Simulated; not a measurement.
# Ru4La2, PBE: a self-consistent calculation at fixed positions

Program: an electronic-structure code (development build), plane waves with its own PAW datasets. The cell is a known structure type with other elements put in, at an estimated volume. It was generated, and needn't be a real material.

## Input

Lengths are in Å, energies in eV and positions fractional. Keys for the starting density, mixing and convergence are left out.

```yaml
crystal:
  lattice:
    - [0.0, 3.835166, 3.835166]
    - [3.835166, 0.0, 3.835166]
    - [3.835166, 3.835166, 0.0]
  atoms:
    - { symbol: Ru, position: [0.625, 0.625, 0.625], spin: 2, spin_axis: [1.0, 0.0, 0.0] }
    - { symbol: Ru, position: [0.125, 0.625, 0.625], spin: 2, spin_axis: [-0.5, 0.86602, 0.0] }
    - { symbol: Ru, position: [0.625, 0.625, 0.125], spin: 2, spin_axis: [-0.49999, -0.86603, 0.0] }
    - { symbol: Ru, position: [0.625, 0.125, 0.625], spin: 2, spin_axis: [1.0, 1.0e-05, 0.0] }
    - { symbol: La, position: [0.0, 0.0, 0.0] }
    - { symbol: La, position: [0.25, 0.25, 0.25] }
kpoints:
  mp_grid: { grid: [4, 4, 4], shift: [0.0, 0.0, 0.0] }
magnetization:
  noncollinear: true
  spin_orbit: false
scf:
  occupations: { method: fermi_dirac }
hamiltonian:
  pseudopotentials: { kind: paw }
  xc: pbe
basis:
  ecutwfc: 420
```

## Result

- Free energy: -36015.5100 eV per cell, -6002.5850 eV per atom (its zero depends on the PAW datasets)
- Energy extrapolated to zero smearing: -36015.3562 eV per cell
- Valence electrons: 86
- k-points at the start of the run: 36
- Spin: spinor wavefunctions, with every site's spin moment under 0.01 μB

Electrons near each atom are the smooth valence density's integral over a sphere (radii in Å: Ru 1.40, La 1.40). The spheres may overlap, only waves up to 11 Å⁻¹ are summed, and the values aren't ionic charges.

| Atom | Electrons |
|---|---|
| Ru 1 | 15.20 |
| Ru 2 | 15.20 |
| Ru 3 | 15.20 |
| Ru 4 | 15.20 |
| La 5 | 8.42 |
| La 6 | 8.42 |

Long-wave Fourier components of the smooth valence density, as its integral over the cell times exp(-iG·r), in electrons:

| h k l | d, Å | Re | Im |
|---|---|---|---|
| 0 1 0 | 4.428 | -11.1 | 11.1 |
| 1 0 0 | 4.428 | -11.1 | 11.1 |
| 0 0 1 | 4.428 | -11.1 | 11.1 |
| 1 1 1 | 4.428 | -11.1 | -11.1 |
| 0 1 -1 | 2.712 | 6.47 | 0.00 |
| 1 0 -1 | 2.712 | 6.47 | 0.00 |
| 1 2 1 | 2.712 | 6.47 | 0.00 |
| 1 -1 0 | 2.712 | 6.47 | 0.00 |
| 2 1 1 | 2.712 | 6.47 | 0.00 |
| 1 1 2 | 2.712 | 6.47 | 0.00 |
| 0 2 1 | 2.313 | 12.5 | 12.5 |
| 2 0 1 | 2.313 | 12.5 | 12.5 |
| 0 1 2 | 2.313 | 12.5 | 12.5 |
| 1 0 2 | 2.313 | 12.5 | 12.5 |

This state isn't known to be the ground state.
